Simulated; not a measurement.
# Bi2Cl4Cu2S2, PBE +U: a self-consistent calculation at fixed positions

Program: an electronic-structure code (development build), plane waves with its own PAW datasets. The cell matches entry 1537244 of the Crystallography Open Database, at 0.985 times its volume per atom.

## Input

Lengths are in Å, energies in eV and positions fractional. Keys for the starting density, mixing and convergence are left out.

```yaml
crystal:
  lattice:
    - [3.948976, 0.0, 0.0]
    - [1.974488, -6.360747, 0.0]
    - [0.0, 0.0, -8.553627]
  atoms:
    - { symbol: Bi, position: [0.2997, 0.4006, 0.75] }
    - { symbol: Bi, position: [0.7003, 0.5994, 0.25] }
    - { symbol: Cl, position: [0.35239, 0.29522, 0.43825] }
    - { symbol: Cl, position: [0.64761, 0.70478, 0.93825] }
    - { symbol: Cl, position: [0.64761, 0.70478, 0.56175] }
    - { symbol: Cl, position: [0.35239, 0.29522, 0.06175] }
    - { symbol: Cu, position: [0.0, 0.0, 0.5] }
    - { symbol: Cu, position: [0.0, 0.0, 0.0] }
    - { symbol: S, position: [0.93727, 0.12546, 0.75] }
    - { symbol: S, position: [0.06273, 0.87454, 0.25] }
kpoints:
  mp_grid: { grid: [5, 3, 2], shift: [0.5, 0.5, 0.0] }
magnetization:
  spin_polarized: false
scf:
  occupations: { method: fermi_dirac }
hamiltonian:
  pseudopotentials: { kind: paw }
  xc: pbe
  hubbard:
    projectors: atomic
    sites: [{ species: Cu, l: d, u_eff: 1.37 }]
    double_counting: amf
basis:
  ecutwfc: 420
```

## Result

- Free energy: -44171.1904 eV per cell, -4417.1190 eV per atom (its zero depends on the PAW datasets)
- Energy extrapolated to zero smearing: -44171.1890 eV per cell
- Valence electrons: 108
- k-points at the start of the run: 16
- Spin: not polarised

Electrons near each atom are the smooth valence density's integral over a sphere (radii in Å: Bi 1.40, Cl 1.28, Cu 1.40, S 1.32). The spheres may overlap, only waves up to 11 Å⁻¹ are summed, and the values aren't ionic charges.

| Atom | Electrons |
|---|---|
| Bi 1 | 12.61 |
| Bi 2 | 12.61 |
| Cl 3 | 6.20 |
| Cl 4 | 6.20 |
| Cl 5 | 6.20 |
| Cl 6 | 6.20 |
| Cu 7 | 18.43 |
| Cu 8 | 18.43 |
| S 9 | 5.41 |
| S 10 | 5.41 |

Eigenvalues of the Hubbard occupation matrices (for one spin):

- Cu 7 3d: 0.97 0.99 0.99 0.99 1.00
- Cu 8 3d: 0.97 0.99 0.99 0.99 1.00

Long-wave Fourier components of the smooth valence density, as its integral over the cell times exp(-iG·r), in electrons:

| h k l | d, Å | Re | Im |
|---|---|---|---|
| 0 1 0 | 6.361 | 15.4 | 0.00 |
| 0 1 1 | 5.104 | 11.8 | 0.00 |
| 0 1 -1 | 5.104 | -11.8 | 0.00 |
| 0 0 2 | 4.277 | 18.4 | 0.00 |
| 1 0 0 | 3.771 | 21.6 | 0.00 |
| 1 1 0 | 3.771 | 21.6 | 0.00 |
| 0 1 2 | 3.549 | 37.8 | 0.00 |
| 0 1 -2 | 3.549 | 37.8 | 0.00 |
| 1 0 1 | 3.451 | 9.43 | 0.00 |
| 1 0 -1 | 3.451 | -9.43 | 0.00 |
| 1 1 1 | 3.451 | -9.43 | 0.00 |
| 1 1 -1 | 3.451 | 9.43 | 0.00 |
| 0 2 0 | 3.180 | 22.3 | 0.00 |
| 0 2 1 | 2.981 | -6.73 | 0.00 |

This state isn't known to be the ground state.
